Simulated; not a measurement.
# Si2Co2Tb, r2SCANh: a self-consistent calculation at fixed positions

Program: an electronic-structure code (development build), plane waves with its own PAW datasets. The cell matches entry 1521866 of the Crystallography Open Database, at 1.028 times its volume per atom.

## Input

Lengths are in Å, energies in eV and positions fractional. Keys for the starting density, mixing and convergence are left out.

```yaml
crystal:
  lattice:
    - [-1.96605219, 1.96605219, 4.92825095]
    - [1.96605219, -1.96605219, 4.92825095]
    - [1.96605219, 1.96605219, -4.92825095]
  atoms:
    - { symbol: Si, position: [0.38, 0.38, 0.0], spin: 0.0 }
    - { symbol: Si, position: [0.62, 0.62, 0.0], spin: 0.0 }
    - { symbol: Co, position: [0.75, 0.25, 0.5], spin: 3.0 }
    - { symbol: Co, position: [0.25, 0.75, 0.5], spin: 3.0 }
    - { symbol: Tb, position: [0.0, 0.0, 0.0], spin: 6.0 }
kpoints:
  mp_grid: { grid: [3, 3, 4], shift: [0, 0, 0] }
magnetization:
  spin_polarized: true
scf:
  occupations: { method: fermi_dirac }
hamiltonian:
  pseudopotentials: { kind: paw }
  xc: r2scanh
basis:
  ecutwfc: 500
```

## Result

The hybrid ran on the mesh above. Its free energy and density were then corrected to a 5×5×6 mesh, by adding the change that an r2SCAN run showed between the two meshes.

- Free energy: -21497.9958 eV per cell, -4299.5992 eV per atom (its zero depends on the PAW datasets)
- Valence electrons: 61
- Spin: collinear
- Total spin moment of the cell: about 6.1 μB

Electrons near each atom are the smooth valence density's integral over a sphere (radii in Å: Si 1.40, Co 1.39, Tb 1.40). The spheres may overlap, only waves up to 11 Å⁻¹ are summed, and the values aren't ionic charges. The spin moments are the program's own, from other spheres that don't overlap.

| Atom | Electrons | Spin moment, μB |
|---|---|---|
| Si 1 | 3.78 | -0.02 |
| Si 2 | 3.78 | -0.02 |
| Co 3 | 16.88 | -1.56 |
| Co 4 | 16.89 | 1.50 |
| Tb 5 | 16.75 | 6.07 |

Long-wave Fourier components of the smooth valence density, as its integral over the cell times exp(-iG·r), in electrons:

| h k l | d, Å | Re | Im |
|---|---|---|---|
| 1 1 -1 | 4.928 | -14.5 | 0.00 |
| 0 1 0 | 3.652 | 10.7 | 0.01 |
| 0 1 -1 | 3.652 | 10.7 | -0.01 |
| 1 0 0 | 3.652 | 10.7 | -0.01 |
| 1 0 -1 | 3.652 | 10.7 | 0.01 |
| 0 0 1 | 2.780 | -11.8 | 0.00 |
| 1 -1 0 | 2.780 | -11.8 | 0.00 |
| 1 2 -2 | 2.521 | 10.6 | 0.00 |
| 1 2 -1 | 2.521 | 10.6 | 0.00 |
| 2 1 -2 | 2.521 | 10.5 | 0.00 |
| 2 1 -1 | 2.521 | 10.6 | 0.00 |
| 2 2 -2 | 2.464 | 30.9 | 0.00 |
| 0 2 -1 | 2.422 | 31.6 | 0.00 |
| 1 1 0 | 2.422 | 31.6 | 0.00 |

This state isn't known to be the ground state. A hybrid can settle in a wrong state on a partly filled d or f shell, so these values are doubtful.
